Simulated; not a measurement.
# F6Br2, PBE: a self-consistent calculation at fixed positions

Program: an electronic-structure code (development build), plane waves with its own PAW datasets. The cell matches entry 1536698 of the Crystallography Open Database, at 1.000 times its volume per atom.

## Input

Lengths are in Å, energies in eV and positions fractional. Keys for the starting density, mixing and convergence are left out.

```yaml
crystal:
  lattice:
    - [2.657263, 3.652174, 0.0]
    - [2.657263, -3.652174, 0.0]
    - [0.0, 0.0, -6.623409]
  atoms:
    - { symbol: F, position: [0.1177, 0.8823, 0.032] }
    - { symbol: F, position: [0.8823, 0.1177, 0.532] }
    - { symbol: F, position: [0.5642, 0.4358, 0.7832] }
    - { symbol: F, position: [0.4358, 0.5642, 0.2832] }
    - { symbol: F, position: [0.2412, 0.7588, 0.6948] }
    - { symbol: F, position: [0.7588, 0.2412, 0.1948] }
    - { symbol: Br, position: [0.3415, 0.6585, 0.928] }
    - { symbol: Br, position: [0.6585, 0.3415, 0.428] }
kpoints:
  mp_grid: { grid: [4, 4, 3], shift: [0.5, 0.5, 0.5] }
magnetization:
  spin_polarized: false
scf:
  occupations: { method: fermi_dirac }
  lower_state_search: "off"
hamiltonian:
  pseudopotentials: { kind: paw }
  xc: pbe
basis:
  ecutwfc: 420
```

## Result

- Free energy: -10406.7433 eV per cell, -1300.8429 eV per atom (its zero depends on the PAW datasets)
- Energy extrapolated to zero smearing: -10406.7433 eV per cell
- Valence electrons: 56
- k-points at the start of the run: 12
- Spin: not polarised

Electrons near each atom are the smooth valence density's integral over a sphere (radii in Å: F 0.96, Br 1.40). The spheres may overlap, only waves up to 11 Å⁻¹ are summed, and the values aren't ionic charges.

| Atom | Electrons |
|---|---|
| F 1 | 6.70 |
| F 2 | 6.70 |
| F 3 | 6.68 |
| F 4 | 6.68 |
| F 5 | 6.72 |
| F 6 | 6.72 |
| Br 7 | 7.09 |
| Br 8 | 7.09 |

Long-wave Fourier components of the smooth valence density, as its integral over the cell times exp(-iG·r), in electrons:

| h k l | d, Å | Re | Im |
|---|---|---|---|
| 1 0 0 | 4.297 | -6.00 | 0.00 |
| 0 1 0 | 4.297 | -6.00 | 0.00 |
| 1 -1 0 | 3.652 | -5.11 | 0.00 |
| 1 0 1 | 3.605 | 7.25 | -7.89 |
| 1 0 -1 | 3.605 | -7.25 | -7.89 |
| 0 1 1 | 3.605 | -7.25 | 7.89 |
| 0 1 -1 | 3.605 | 7.25 | 7.89 |
| 0 0 2 | 3.312 | -4.75 | -2.23 |
| 1 -1 1 | 3.198 | 4.56 | -7.33 |
| 1 -1 -1 | 3.198 | -4.56 | -7.33 |
| 1 1 0 | 2.657 | 33.5 | 0.00 |
| 1 0 2 | 2.623 | 13.4 | -8.62 |
| 1 0 -2 | 2.623 | 13.4 | 8.62 |
| 0 1 2 | 2.623 | 13.4 | -8.62 |

This state isn't known to be the ground state.
